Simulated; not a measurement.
# Rb2TbCl6Li, PBE +U: a self-consistent calculation at fixed positions

Program: an electronic-structure code (development build), plane waves with its own PAW datasets. The cell is a known structure type with other elements put in, at an estimated volume. It was generated, and needn't be a real material.

## Input

Lengths are in Å, energies in eV and positions fractional. Keys for the starting density, mixing and convergence are left out.

```yaml
crystal:
  lattice:
    - [0.0, 5.21461662, 5.21461662]
    - [5.21461662, 0.0, 5.21461662]
    - [5.21461662, 5.21461662, 0.0]
  atoms:
    - { symbol: Rb, position: [0.25, 0.25, 0.25] }
    - { symbol: Rb, position: [0.75, 0.75, 0.75] }
    - { symbol: Tb, position: [0.0, 0.0, 0.0] }
    - { symbol: Cl, position: [0.7561, 0.2439, 0.2439] }
    - { symbol: Cl, position: [0.2439, 0.7561, 0.2439] }
    - { symbol: Cl, position: [0.2439, 0.7561, 0.7561] }
    - { symbol: Cl, position: [0.7561, 0.2439, 0.7561] }
    - { symbol: Cl, position: [0.2439, 0.2439, 0.7561] }
    - { symbol: Cl, position: [0.7561, 0.7561, 0.2439] }
    - { symbol: Li, position: [0.5, 0.5, 0.5] }
kpoints:
  mp_grid: { grid: [3, 3, 3], shift: [0.0, 0.0, 0.0] }
magnetization:
  spin_polarized: true
scf:
  occupations: { method: fermi_dirac }
hamiltonian:
  pseudopotentials: { kind: paw }
  xc: pbe
  hubbard:
    projectors: all-electron-ortho-atomic
    sites: [{ species: Tb, l: f, u: 4.85, j: 0.57 }]
basis:
  ecutwfc: 420
```

## Result

- Free energy: -23180.4875 eV per cell, -2318.0488 eV per atom (its zero depends on the PAW datasets)
- Energy extrapolated to zero smearing: -23180.4875 eV per cell
- Valence electrons: 82
- k-points at the start of the run: 4
- Spin: collinear
- Total spin moment of the cell: about 6.0 μB

Electrons near each atom are the smooth valence density's integral over a sphere (radii in Å: Rb 1.40, Tb 1.40, Cl 1.28, Li 1.40). The spheres may overlap, only waves up to 11 Å⁻¹ are summed, and the values aren't ionic charges. The spin moments are the program's own, from other spheres that don't overlap.

| Atom | Electrons | Spin moment, μB |
|---|---|---|
| Rb 1 | 7.42 | 0.00 |
| Rb 2 | 7.42 | 0.00 |
| Tb 3 | 16.88 | 5.92 |
| Cl 4 | 6.27 | 0.00 |
| Cl 5 | 6.27 | 0.00 |
| Cl 6 | 6.27 | 0.00 |
| Cl 7 | 6.27 | 0.00 |
| Cl 8 | 6.27 | 0.00 |
| Cl 9 | 6.27 | 0.00 |
| Li 10 | 2.44 | 0.00 |

Eigenvalues of the Hubbard occupation matrices (spin up; spin down):

- Tb 3 4f: 1.00 1.00 1.00 1.00 1.00 1.00 1.00; 0.01 0.01 0.01 0.02 0.02 0.02 1.00

Long-wave Fourier components of the smooth valence density, as its integral over the cell times exp(-iG·r), in electrons:

| h k l | d, Å | Re | Im |
|---|---|---|---|
| 0 0 1 | 6.021 | 15.1 | 0.00 |
| 0 1 0 | 6.021 | 15.1 | 0.00 |
| 1 0 0 | 6.021 | 15.1 | 0.00 |
| 1 1 1 | 6.021 | 15.1 | 0.00 |
| 0 1 1 | 5.215 | 15.9 | 0.00 |
| 1 0 1 | 5.215 | 15.9 | 0.00 |
| 1 1 0 | 5.215 | 15.9 | 0.00 |
| 0 1 -1 | 3.687 | 16.5 | 0.00 |
| 1 0 -1 | 3.687 | 16.5 | 0.00 |
| 1 1 2 | 3.687 | 16.5 | 0.00 |
| 1 2 1 | 3.687 | 16.5 | 0.00 |
| 1 -1 0 | 3.687 | 16.5 | 0.00 |
| 2 1 1 | 3.687 | 16.5 | 0.00 |
| 0 1 2 | 3.144 | 9.77 | 0.00 |

This state isn't known to be the ground state. An open f shell has many self-consistent states, and a run often ends in a higher one.
